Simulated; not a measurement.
# Ni4As4, PBE: a self-consistent calculation at fixed positions

Program: an electronic-structure code (development build), plane waves with its own PAW datasets. The cell is strained, with displaced atoms. It was generated, and needn't be a real material.

## Input

Lengths are in Å, energies in eV and positions fractional. Keys for the starting density, mixing and convergence are left out.

```yaml
crystal:
  lattice:
    - [5.417062, 2.966392, -0.053242]
    - [-1.804816, 2.964882, 0.057175]
    - [-0.078869, 0.048779, 4.993794]
  atoms:
    - { symbol: Ni, position: [0.00649, 0.984441, 0.979113] }
    - { symbol: Ni, position: [0.534032, 0.467453, 0.008706] }
    - { symbol: Ni, position: [0.009259, 0.030481, 0.495668] }
    - { symbol: Ni, position: [0.496388, 0.498654, 0.512653] }
    - { symbol: As, position: [0.176028, 0.497535, 0.23684] }
    - { symbol: As, position: [0.647531, 0.956636, 0.246864] }
    - { symbol: As, position: [0.328065, 0.975656, 0.78624] }
    - { symbol: As, position: [0.804479, 0.466635, 0.768867] }
kpoints:
  mp_grid: { grid: [3, 5, 4], shift: [0.0, 0.0, 0.0] }
magnetization:
  spin_polarized: false
scf:
  occupations: { method: gaussian, width: 0.0533 }
  lower_state_search: "off"
hamiltonian:
  pseudopotentials: { kind: paw }
  xc: pbe
basis:
  ecutwfc: 420
```

## Result

- Free energy: -42784.0366 eV per cell, -5348.0046 eV per atom (its zero depends on the PAW datasets)
- Energy extrapolated to zero smearing: -42784.0330 eV per cell
- Valence electrons: 132
- k-points at the start of the run: 31
- Spin: not polarised

Electrons near each atom are the smooth valence density's integral over a sphere (radii in Å: Ni 1.38, As 1.40). The spheres may overlap, only waves up to 11 Å⁻¹ are summed, and the values aren't ionic charges.

| Atom | Electrons |
|---|---|
| Ni 1 | 18.27 |
| Ni 2 | 18.72 |
| Ni 3 | 17.97 |
| Ni 4 | 18.26 |
| As 5 | 14.38 |
| As 6 | 14.55 |
| As 7 | 14.41 |
| As 8 | 14.62 |

Long-wave Fourier components of the smooth valence density, as the integral over the cell of the density times exp(-iG·r), in electrons:

| h k l | d, Å | Re | Im |
|---|---|---|---|
| 1 0 0 | 6.169 | -3.49 | 1.07 |
| 0 0 1 | 4.991 | 5.54 | 1.70 |
| 1 0 -1 | 3.912 | 1.38 | 0.64 |
| 1 0 1 | 3.850 | -1.92 | 3.62 |
| 0 1 0 | 3.466 | -0.35 | -2.26 |
| 2 0 0 | 3.084 | 31.3 | -10.9 |
| 1 -1 0 | 3.082 | 34.1 | -3.65 |
| 1 1 0 | 2.965 | 36.6 | -6.73 |
| 0 1 1 | 2.891 | 3.41 | 2.66 |
| 0 1 -1 | 2.805 | -1.87 | 0.08 |
| 1 -1 -1 | 2.667 | -35.2 | -9.49 |
| 2 0 -1 | 2.643 | 25.8 | -1.54 |
| 2 0 1 | 2.605 | -32.8 | -6.05 |
| 1 -1 1 | 2.580 | 27.7 | -11.6 |

This state isn't known to be the ground state. Spin polarisation was switched off, and a magnetic state may lie much lower.
